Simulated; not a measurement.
# Se8Nd4Cu4, PBE: a self-consistent calculation at fixed positions

Program: an electronic-structure code (development build), plane waves with its own PAW datasets. The cell is strained, with displaced atoms. It was generated, and needn't be a real material.

## Input

Lengths are in Å, energies in eV and positions fractional. Keys for the starting density, mixing and convergence are left out.

```yaml
crystal:
  lattice:
    - [6.714855, 0.026721, -0.026108]
    - [0.029627, 7.487909, -0.018128]
    - [-0.933279, -0.020798, 7.048967]
  atoms:
    - { symbol: Se, position: [0.561451, 0.281259, 0.017764] }
    - { symbol: Se, position: [0.443657, 0.778041, 0.528013] }
    - { symbol: Se, position: [0.443104, 0.737504, 0.99967] }
    - { symbol: Se, position: [0.532881, 0.274429, 0.47829] }
    - { symbol: Se, position: [0.079126, 0.381341, 0.263331] }
    - { symbol: Se, position: [0.899242, 0.912669, 0.254767] }
    - { symbol: Se, position: [0.903376, 0.626323, 0.75597] }
    - { symbol: Se, position: [0.111802, 0.085843, 0.776509] }
    - { symbol: Nd, position: [0.306483, 0.042888, 0.234852] }
    - { symbol: Nd, position: [0.684907, 0.542586, 0.347609] }
    - { symbol: Nd, position: [0.680665, 0.98832, 0.800732] }
    - { symbol: Nd, position: [0.299172, 0.450272, 0.714748] }
    - { symbol: Cu, position: [0.056346, 0.672822, 0.059203] }
    - { symbol: Cu, position: [0.934317, 0.177986, 0.444671] }
    - { symbol: Cu, position: [0.903383, 0.319787, 0.977812] }
    - { symbol: Cu, position: [0.075951, 0.8544, 0.551701] }
kpoints:
  mp_grid: { grid: [3, 3, 3], shift: [0.0, 0.0, 0.5] }
magnetization:
  spin_polarized: false
scf:
  occupations: { method: fermi_dirac }
  lower_state_search: "off"
hamiltonian:
  pseudopotentials: { kind: paw }
  xc: pbe
basis:
  ecutwfc: 420
```

## Result

- Free energy: -99588.1793 eV per cell, -6224.2612 eV per atom (its zero depends on the PAW datasets)
- Energy extrapolated to zero smearing: -99586.8938 eV per cell
- Valence electrons: 260
- k-points at the start of the run: 14
- Spin: not polarised

Electrons near each atom are the smooth valence density's integral over a sphere (radii in Å: Se 1.40, Nd 1.40, Cu 1.40). The spheres may overlap, only waves up to 11 Å⁻¹ are summed, and the values aren't ionic charges.

| Atom | Electrons |
|---|---|
| Se 1 | 15.17 |
| Se 2 | 15.19 |
| Se 3 | 15.06 |
| Se 4 | 15.30 |
| Se 5 | 15.27 |
| Se 6 | 15.17 |
| Se 7 | 15.13 |
| Se 8 | 15.09 |
| Nd 9 | 11.54 |
| Nd 10 | 11.64 |
| Nd 11 | 11.54 |
| Nd 12 | 11.52 |
| Cu 13 | 18.48 |
| Cu 14 | 18.59 |
| Cu 15 | 18.59 |
| Cu 16 | 18.69 |

Long-wave Fourier components of the smooth valence density, as its integral over the cell times exp(-iG·r), in electrons:

| h k l | d, Å | Re | Im |
|---|---|---|---|
| 0 1 0 | 7.488 | 3.71 | -4.28 |
| 0 0 1 | 7.045 | -2.33 | -4.29 |
| 1 0 0 | 6.653 | 38.9 | 1.07 |
| 1 0 -1 | 5.200 | -2.13 | 10.4 |
| 0 1 -1 | 5.143 | -10.6 | -2.73 |
| 0 1 1 | 5.119 | -32.3 | 2.14 |
| 1 1 0 | 4.991 | 23.1 | -5.87 |
| 1 -1 0 | 4.956 | -9.50 | -6.65 |
| 1 0 1 | 4.541 | 6.62 | 0.14 |
| 1 1 -1 | 4.290 | -15.4 | 5.51 |
| 1 -1 -1 | 4.253 | -29.7 | -0.37 |
| 1 1 1 | 3.886 | -24.4 | 4.44 |
| 1 -1 1 | 3.879 | -30.8 | 3.92 |
| 0 2 0 | 3.744 | -38.8 | 10.5 |

This state isn't known to be the ground state.
